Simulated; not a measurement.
# C2N2O2BH5, a composed functional: a self-consistent calculation at fixed positions

Program: an electronic-structure code (development build), plane waves with its own PAW datasets. The system is an isolated atom, molecule or cluster in a periodic box.

## Input

Lengths are in Å, energies in eV and positions fractional. Keys for the starting density, mixing and convergence are left out.

```yaml
crystal:
  lattice:
    - [16.023246, 0.0, 0.0]
    - [0.0, 14.989536, 0.0]
    - [0.0, 0.0, 16.333792]
  atoms:
    - { symbol: C, position: [0.507920967, 0.440681962, 0.420275242] }
    - { symbol: C, position: [0.566547155, 0.503813358, 0.436744381] }
    - { symbol: "N", position: [0.560241234, 0.56052028, 0.49952364] }
    - { symbol: O, position: [0.5349041, 0.509358065, 0.565450121] }
    - { symbol: B, position: [0.449479825, 0.463045628, 0.549113385] }
    - { symbol: O, position: [0.397612503, 0.44353282, 0.616668847] }
    - { symbol: "N", position: [0.429861979, 0.435932358, 0.465561899] }
    - { symbol: H, position: [0.522942889, 0.397164596, 0.364478313] }
    - { symbol: H, position: [0.628457734, 0.507726371, 0.402504158] }
    - { symbol: H, position: [0.508936001, 0.602835404, 0.484383141] }
    - { symbol: H, position: [0.371542266, 0.503914386, 0.635521687] }
    - { symbol: H, position: [0.392449659, 0.478873737, 0.441767659] }
kpoints:
  mp_grid: { grid: [1, 1, 1], shift: [0.0, 0.0, 0.0] }
magnetization:
  spin_polarized: false
scf:
  occupations: { method: fermi_dirac, width: 0.0215 }
  lower_state_search: "off"
hamiltonian:
  pseudopotentials: { kind: paw }
  xc: { exchange: r2scan, correlation: pbe }
basis:
  ecutwfc: 500
```

## Result

- Free energy: -2644.6864 eV per cell, -220.3905 eV per atom (its zero depends on the PAW datasets)
- Energy extrapolated to zero smearing: -2644.6864 eV per cell
- Valence electrons: 38
- k-points at the start of the run: 1
- Spin: not polarised

Electrons near each atom are the smooth valence density's integral over a sphere (radii in Å: C 1.06, N 1.02, O 0.95, B 1.15, H 0.66). The spheres may overlap, only waves up to 11 Å⁻¹ are summed, and the values aren't ionic charges.

| Atom | Electrons |
|---|---|
| C 1 | 4.62 |
| C 2 | 4.92 |
| N 3 | 5.73 |
| O 4 | 5.92 |
| B 5 | 4.25 |
| O 6 | 5.93 |
| N 7 | 5.57 |
| H 8 | 0.81 |
| H 9 | 0.82 |
| H 10 | 0.90 |
| H 11 | 0.87 |
| H 12 | 1.07 |

Long-wave Fourier components of the smooth valence density, as its integral over the cell times exp(-iG·r), in electrons:

| h k l | d, Å | Re | Im |
|---|---|---|---|
| 0 0 1 | 16.334 | -33.4 | 1.87 |
| 1 0 0 | 16.023 | -33.9 | -1.92 |
| 0 1 0 | 14.989 | -35.4 | -4.02 |
| 1 0 1 | 11.438 | 33.1 | -0.15 |
| 1 0 -1 | 11.438 | 26.9 | 2.30 |
| 0 1 1 | 11.044 | 31.1 | 1.06 |
| 0 1 -1 | 11.044 | 31.1 | 4.96 |
| 1 1 0 | 10.946 | 28.4 | 5.06 |
| 1 -1 0 | 10.946 | 34.7 | -1.76 |
| 1 1 1 | 9.093 | -27.8 | -2.85 |
| 1 1 -1 | 9.093 | -22.4 | -3.97 |
| 1 -1 1 | 9.093 | -33.8 | 3.82 |
| 1 -1 -1 | 9.093 | -27.5 | -0.49 |
| 0 0 2 | 8.167 | 21.9 | -2.16 |

This state isn't known to be the ground state.
